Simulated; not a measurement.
# Te8Au2Ag2, a composed functional: a self-consistent calculation at fixed positions

Program: an electronic-structure code (development build), plane waves with its own PAW datasets. The cell is a slab in vacuum. It was generated, and needn't be a real material.

## Input

Lengths are in Å, energies in eV and positions fractional. Keys for the starting density, mixing and convergence are left out.

```yaml
crystal:
  lattice:
    - [8.879317, 0.0, 0.0]
    - [0.058693, -4.528806, 0.0]
    - [0.0, 0.0, 23.28418769]
  atoms:
    - { symbol: Te, position: [0.827489, 0.03994, 0.4605059] }
    - { symbol: Te, position: [0.095268, 0.04569, 0.63251185] }
    - { symbol: Te, position: [0.436725, 0.960645, 0.46242497] }
    - { symbol: Te, position: [0.494448, 0.956292, 0.63494539] }
    - { symbol: Au, position: [0.129967, 0.993175, 0.4579915] }
    - { symbol: Au, position: [0.792964, 0.983243, 0.63089259] }
    - { symbol: Ag, position: [0.450538, 0.439152, 0.54566704] }
    - { symbol: Ag, position: [0.802561, 0.546119, 0.37638801] }
    - { symbol: Te, position: [0.158002, 0.411772, 0.54086507] }
    - { symbol: Te, position: [0.765881, 0.407291, 0.55651603] }
    - { symbol: Te, position: [0.091067, 0.567267, 0.37839724] }
    - { symbol: Te, position: [0.499758, 0.580843, 0.36505461] }
kpoints:
  mp_grid: { grid: [2, 4, 1], shift: [0.0, 0.5, 0.0] }
magnetization:
  spin_polarized: false
scf:
  occupations: { method: fermi_dirac, width: 0.0158 }
  lower_state_search: "off"
hamiltonian:
  pseudopotentials: { kind: paw }
  xc: { exchange: r2scan, correlation: pbe }
efield:
  axis: 3
  dipole_correction: true
basis:
  ecutwfc: 500
```

## Result

- Free energy: -97482.9066 eV per cell, -8123.5755 eV per atom (its zero depends on the PAW datasets)
- Energy extrapolated to zero smearing: -97482.9002 eV per cell
- Valence electrons: 204
- k-points at the start of the run: 4
- Spin: not polarised

Electrons near each atom are the smooth valence density's integral over a sphere (radii in Å: Te 1.40, Au 1.40, Ag 1.40). The spheres may overlap, only waves up to 11 Å⁻¹ are summed, and the values aren't ionic charges.

| Atom | Electrons |
|---|---|
| Te 1 | 14.02 |
| Te 2 | 14.06 |
| Te 3 | 13.98 |
| Te 4 | 14.00 |
| Au 5 | 17.88 |
| Au 6 | 17.87 |
| Ag 7 | 18.06 |
| Ag 8 | 18.09 |
| Te 9 | 14.07 |
| Te 10 | 14.03 |
| Te 11 | 14.09 |
| Te 12 | 14.00 |

Long-wave Fourier components of the smooth valence density, as its integral over the cell times exp(-iG·r), in electrons:

| h k l | d, Å | Re | Im |
|---|---|---|---|
| 0 0 1 | 23.284 | -166 | 3.69 |
| 0 0 2 | 11.642 | 77.6 | -3.79 |
| 1 0 0 | 8.879 | 3.55 | 8.39 |
| 1 0 1 | 8.296 | -4.59 | -7.27 |
| 1 0 -1 | 8.296 | -1.39 | 1.04 |
| 0 0 3 | 7.761 | 8.26 | 0.34 |
| 1 0 2 | 7.060 | 3.62 | -0.44 |
| 1 0 -2 | 7.060 | -1.63 | -18.0 |
| 1 0 3 | 5.843 | -0.30 | 7.49 |
| 1 0 -3 | 5.843 | 5.50 | 33.6 |
| 0 0 4 | 5.821 | -47.0 | 3.12 |
| 1 0 4 | 4.868 | -3.83 | -8.45 |
| 1 0 -4 | 4.868 | -9.14 | -38.8 |
| 0 0 5 | 4.657 | 32.3 | -3.10 |

This state isn't known to be the ground state.
